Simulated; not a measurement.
# Ce3Pd3Mg3, PBE: a self-consistent calculation at fixed positions

Program: an electronic-structure code (development build), plane waves with its own PAW datasets. The cell is strained, with displaced atoms. It was generated, and needn't be a real material.

## Input

Lengths are in Å, energies in eV and positions fractional. Keys for the starting density, mixing and convergence are left out.

```yaml
crystal:
  lattice:
    - [3.806198, 6.617573, -0.056195]
    - [-3.841455, 6.637929, -0.016938]
    - [-0.020996, -0.022582, 3.986002]
  atoms:
    - { symbol: Ce, position: [0.592354, 0.418174, 0.500103] }
    - { symbol: Ce, position: [0.407381, 0.989769, 0.484905] }
    - { symbol: Ce, position: [0.007179, 0.587891, 0.479779] }
    - { symbol: Pd, position: [0.040534, 0.993911, 0.495742] }
    - { symbol: Mg, position: [0.253716, 0.742928, 0.94854] }
    - { symbol: Mg, position: [0.729684, 0.031775, 0.01165] }
    - { symbol: Mg, position: [0.957581, 0.254105, 0.987833] }
    - { symbol: Pd, position: [0.314696, 0.347479, 0.069722] }
    - { symbol: Pd, position: [0.631908, 0.689374, 0.030461] }
kpoints:
  mp_grid: { grid: [3, 3, 5], shift: [0.5, 0.0, 0.0] }
magnetization:
  spin_polarized: false
scf:
  occupations: { method: fermi_dirac }
  lower_state_search: "off"
hamiltonian:
  pseudopotentials: { kind: paw }
  xc: pbe
basis:
  ecutwfc: 420
```

## Result

- Free energy: -46421.0372 eV per cell, -5157.8930 eV per atom (its zero depends on the PAW datasets)
- Energy extrapolated to zero smearing: -46420.6800 eV per cell
- Valence electrons: 120
- k-points at the start of the run: 23
- Spin: not polarised

Electrons near each atom are the smooth valence density's integral over a sphere (radii in Å: Ce 1.40, Pd 1.40, Mg 1.40). The spheres may overlap, only waves up to 11 Å⁻¹ are summed, and the values aren't ionic charges.

| Atom | Electrons |
|---|---|
| Ce 1 | 9.39 |
| Ce 2 | 9.41 |
| Ce 3 | 9.35 |
| Pd 4 | 17.38 |
| Mg 5 | 9.18 |
| Mg 6 | 8.99 |
| Mg 7 | 9.10 |
| Pd 8 | 17.36 |
| Pd 9 | 17.39 |

Long-wave Fourier components of the smooth valence density, as its integral over the cell times exp(-iG·r), in electrons:

| h k l | d, Å | Re | Im |
|---|---|---|---|
| 0 1 0 | 6.639 | 2.19 | 1.55 |
| 1 1 0 | 6.627 | 6.27 | -4.95 |
| 1 0 0 | 6.608 | -0.75 | -5.24 |
| 0 0 1 | 3.986 | 15.8 | -7.93 |
| 1 2 0 | 3.835 | 26.7 | -3.27 |
| 1 -1 0 | 3.824 | 18.4 | 7.29 |
| 2 1 0 | 3.817 | 26.6 | -1.75 |
| 1 0 -1 | 3.435 | -14.9 | 0.61 |
| 1 1 -1 | 3.433 | -14.7 | -4.86 |
| 0 1 1 | 3.422 | -17.1 | 2.44 |
| 0 1 -1 | 3.412 | -9.64 | -3.81 |
| 1 1 1 | 3.399 | -7.64 | 9.31 |
| 1 0 1 | 3.391 | -16.4 | 8.18 |
| 0 2 0 | 3.320 | 1.63 | 1.47 |

This state isn't known to be the ground state.
